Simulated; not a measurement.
# As12W6, PBE: a self-consistent calculation at fixed positions

Program: an electronic-structure code (development build), plane waves with its own PAW datasets. The cell is a slab in vacuum. It was generated, and needn't be a real material.

## Input

Lengths are in Å, energies in eV and positions fractional. Keys for the starting density, mixing and convergence are left out.

```yaml
crystal:
  lattice:
    - [6.029888, 0.0, 0.0]
    - [0.161509, 5.197944, 0.0]
    - [0.0, 0.0, 23.45570803]
  atoms:
    - { symbol: As, position: [0.268148, 0.878031, 0.40430287] }
    - { symbol: As, position: [0.371934, 0.86353, 0.54706765] }
    - { symbol: As, position: [0.636784, 0.890796, 0.67790912] }
    - { symbol: As, position: [0.963846, 0.362056, 0.43262119] }
    - { symbol: As, position: [0.146912, 0.392398, 0.55121768] }
    - { symbol: As, position: [0.296564, 0.399736, 0.68957054] }
    - { symbol: As, position: [0.491299, 0.208671, 0.39476301] }
    - { symbol: As, position: [0.664567, 0.207485, 0.5194767] }
    - { symbol: As, position: [0.842235, 0.220014, 0.66841922] }
    - { symbol: As, position: [0.621681, 0.717469, 0.31042946] }
    - { symbol: As, position: [0.74495, 0.691648, 0.44651543] }
    - { symbol: As, position: [0.904791, 0.699394, 0.57931574] }
    - { symbol: W, position: [0.865689, 0.977118, 0.36439276] }
    - { symbol: W, position: [0.011705, 0.007918, 0.50487627] }
    - { symbol: W, position: [0.185547, 0.965107, 0.6311272] }
    - { symbol: W, position: [0.246658, 0.480236, 0.33829592] }
    - { symbol: W, position: [0.387702, 0.512108, 0.48681231] }
    - { symbol: W, position: [0.544514, 0.55033, 0.6049857] }
kpoints:
  mp_grid: { grid: [3, 4, 1], shift: [0.5, 0.0, 0.0] }
magnetization:
  spin_polarized: false
scf:
  occupations: { method: fermi_dirac }
hamiltonian:
  pseudopotentials: { kind: paw }
  xc: pbe
basis:
  ecutwfc: 420
efield:
  axis: 3
  dipole_correction: true
```

## Result

- Free energy: -120568.3418 eV per cell, -6698.2412 eV per atom (its zero depends on the PAW datasets)
- Energy extrapolated to zero smearing: -120568.1295 eV per cell
- Valence electrons: 264
- k-points at the start of the run: 7
- Spin: not polarised

Electrons near each atom are the smooth valence density's integral over a sphere (radii in Å: As 1.40, W 1.40). The spheres may overlap, only waves up to 11 Å⁻¹ are summed, and the values aren't ionic charges.

| Atom | Electrons |
|---|---|
| As 1 | 14.38 |
| As 2 | 15.04 |
| As 3 | 14.23 |
| As 4 | 14.51 |
| As 5 | 14.89 |
| As 6 | 13.84 |
| As 7 | 14.50 |
| As 8 | 14.52 |
| As 9 | 14.27 |
| As 10 | 14.01 |
| As 11 | 14.54 |
| As 12 | 14.70 |
| W 13 | 12.38 |
| W 14 | 12.82 |
| W 15 | 12.45 |
| W 16 | 12.19 |
| W 17 | 13.00 |
| W 18 | 12.66 |

Long-wave Fourier components of the smooth valence density, as the integral over the cell of the density times exp(-iG·r), in electrons:

| h k l | d, Å | Re | Im |
|---|---|---|---|
| 0 0 1 | 23.456 | -197 | 11.5 |
| 0 0 2 | 11.728 | 58.9 | -8.51 |
| 0 0 3 | 7.819 | 32.4 | -4.38 |
| 1 0 0 | 6.027 | -10.1 | 0.02 |
| 0 0 4 | 5.864 | -30.4 | 8.77 |
| 1 0 1 | 5.837 | 4.14 | 5.99 |
| 1 0 -1 | 5.837 | -0.94 | -1.24 |
| 1 0 2 | 5.361 | 9.94 | -9.43 |
| 1 0 -2 | 5.361 | 14.5 | -2.28 |
| 0 1 0 | 5.198 | -2.91 | 7.18 |
| 0 1 1 | 5.075 | 13.5 | -1.32 |
| 0 1 -1 | 5.075 | -9.31 | -7.17 |
| 1 0 3 | 4.773 | -8.87 | 4.49 |
| 1 0 -3 | 4.773 | -16.0 | 3.54 |

This state isn't known to be the ground state.
